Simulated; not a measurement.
# ClNdO4Bi2, r2SCAN: a self-consistent calculation at fixed positions

Program: an electronic-structure code (development build), plane waves with its own PAW datasets. The cell is a known structure type with other elements put in, at an estimated volume. It was generated, and needn't be a real material.

## Input

Lengths are in Å, energies in eV and positions fractional. Keys for the starting density, mixing and convergence are left out.

```yaml
crystal:
  lattice:
    - [3.853756, 0.0, 0.0]
    - [0.0, 3.853756, 0.0]
    - [0.0, 0.0, 8.92678]
  atoms:
    - { symbol: Cl, position: [0.0, 0.0, 0.5] }
    - { symbol: Nd, position: [0.0, 0.0, 0.0] }
    - { symbol: O, position: [0.5, 0.0, 0.848] }
    - { symbol: O, position: [0.0, 0.5, 0.848] }
    - { symbol: O, position: [0.5, 0.0, 0.152] }
    - { symbol: O, position: [0.0, 0.5, 0.152] }
    - { symbol: Bi, position: [0.5, 0.5, 0.7193] }
    - { symbol: Bi, position: [0.5, 0.5, 0.2807] }
kpoints:
  mp_grid: { grid: [5, 5, 2], shift: [0.5, 0.5, 0.5] }
magnetization:
  spin_polarized: false
scf:
  occupations: { method: fermi_dirac, width: 0.0189 }
  lower_state_search: standard
hamiltonian:
  pseudopotentials: { kind: paw }
  xc: r2scan
basis:
  ecutwfc: 500
```

## Result

- Free energy: -35528.7283 eV per cell, -4441.0910 eV per atom (its zero depends on the PAW datasets)
- Energy extrapolated to zero smearing: -35528.7189 eV per cell
- Valence electrons: 75
- k-points at the start of the run: 25 (the crystal's symmetry wasn't imposed)
- Spin: not polarised

Electrons near each atom are the smooth valence density's integral over a sphere (radii in Å: Cl 1.28, Nd 1.40, O 0.95, Bi 1.40). The spheres may overlap, only waves up to 11 Å⁻¹ are summed, and the values aren't ionic charges.

| Atom | Electrons |
|---|---|
| Cl 1 | 6.21 |
| Nd 2 | 11.65 |
| O 3 | 5.74 |
| O 4 | 5.74 |
| O 5 | 5.74 |
| O 6 | 5.74 |
| Bi 7 | 12.70 |
| Bi 8 | 12.70 |

Long-wave Fourier components of the smooth valence density, as its integral over the cell times exp(-iG·r), in electrons:

| h k l | d, Å | Re | Im |
|---|---|---|---|
| 0 0 1 | 8.927 | 14.4 | 0.00 |
| 0 0 2 | 4.463 | -12.2 | 0.00 |
| 0 1 0 | 3.854 | -6.21 | 0.00 |
| 1 0 0 | 3.854 | -6.21 | 0.00 |
| 0 1 1 | 3.538 | 7.18 | 0.00 |
| 0 1 -1 | 3.538 | 7.18 | 0.00 |
| 1 0 1 | 3.538 | 7.18 | 0.00 |
| 1 0 -1 | 3.538 | 7.18 | 0.00 |
| 0 0 3 | 2.976 | -5.90 | 0.00 |
| 0 1 2 | 2.917 | 23.8 | 0.00 |
| 0 1 -2 | 2.917 | 23.8 | 0.00 |
| 1 0 2 | 2.917 | 23.8 | 0.00 |
| 1 0 -2 | 2.917 | 23.8 | 0.00 |
| 1 1 0 | 2.725 | 5.92 | 0.00 |

This state isn't known to be the ground state.
